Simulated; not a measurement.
# EuAg4Sb2, a composed functional +U: a self-consistent calculation at fixed positions

Program: an electronic-structure code (development build), plane waves with its own PAW datasets. The cell is a known structure type with other elements put in, at an estimated volume. It was generated, and needn't be a real material.

## Input

Lengths are in Å, energies in eV and positions fractional. Keys for the starting density, mixing and convergence are left out.

```yaml
crystal:
  lattice:
    - [4.70627733, 0.0, 0.0]
    - [-2.35313817, 4.0757583, 0.0]
    - [0.0, -2.7171689, 8.28294502]
  atoms:
    - { symbol: Eu, position: [0.0, 0.0, 0.0] }
    - { symbol: Ag, position: [0.14193, 0.28386, 0.42579] }
    - { symbol: Ag, position: [0.85807, 0.71614, 0.57421] }
    - { symbol: Ag, position: [0.43502, 0.87004, 0.30506] }
    - { symbol: Ag, position: [0.56498, 0.12996, 0.69494] }
    - { symbol: Sb, position: [0.25457, 0.50914, 0.76371] }
    - { symbol: Sb, position: [0.74543, 0.49086, 0.23629] }
kpoints:
  mp_grid: { grid: [5, 5, 2], shift: [0.0, 0.5, 0.0] }
magnetization:
  spin_polarized: false
scf:
  occupations: { method: fermi_dirac }
hamiltonian:
  pseudopotentials: { kind: paw }
  xc: { exchange: { pbe: 0.3, rpw86: 0.7 }, correlation: lda }
  hubbard:
    projectors: all-electron-ortho-atomic
    sites: [{ species: Eu, l: f, u_eff: 4.76 }]
basis:
  ecutwfc: 420
```

## Result

- Free energy: -52736.4439 eV per cell, -7533.7777 eV per atom (its zero depends on the PAW datasets)
- Energy extrapolated to zero smearing: -52736.3743 eV per cell
- Valence electrons: 123
- k-points at the start of the run: 18
- Spin: not polarised

Electrons near each atom are the smooth valence density's integral over a sphere (radii in Å: Eu 1.40, Ag 1.40, Sb 1.40). The spheres may overlap, only waves up to 11 Å⁻¹ are summed, and the values aren't ionic charges.

| Atom | Electrons |
|---|---|
| Eu 1 | 14.68 |
| Ag 2 | 18.11 |
| Ag 3 | 18.11 |
| Ag 4 | 18.16 |
| Ag 5 | 18.16 |
| Sb 6 | 13.28 |
| Sb 7 | 13.28 |

Eigenvalues of the Hubbard occupation matrices (for one spin):

- Eu 1 4f: 0.00 0.00 0.01 0.27 1.00 1.00 1.00

Long-wave Fourier components of the smooth valence density, as its integral over the cell times exp(-iG·r), in electrons:

| h k l | d, Å | Re | Im |
|---|---|---|---|
| 0 0 1 | 8.283 | -26.3 | 0.00 |
| 0 0 2 | 4.141 | -15.1 | 0.00 |
| 0 1 -1 | 4.022 | 2.53 | 0.00 |
| 1 0 0 | 4.022 | 2.54 | 0.00 |
| 1 -1 0 | 4.022 | 2.54 | 0.00 |
| 0 1 0 | 3.873 | 4.16 | 0.00 |
| 1 0 -1 | 3.873 | 4.16 | 0.00 |
| 1 -1 1 | 3.873 | 4.16 | 0.00 |
| 0 1 -2 | 3.408 | 3.38 | 0.00 |
| 1 0 1 | 3.408 | 3.40 | 0.00 |
| 1 -1 -1 | 3.408 | 3.40 | 0.00 |
| 0 1 1 | 3.151 | 12.6 | 0.00 |
| 1 0 -2 | 3.151 | 12.6 | 0.00 |
| 1 -1 2 | 3.151 | 12.6 | 0.00 |

This state isn't known to be the ground state.
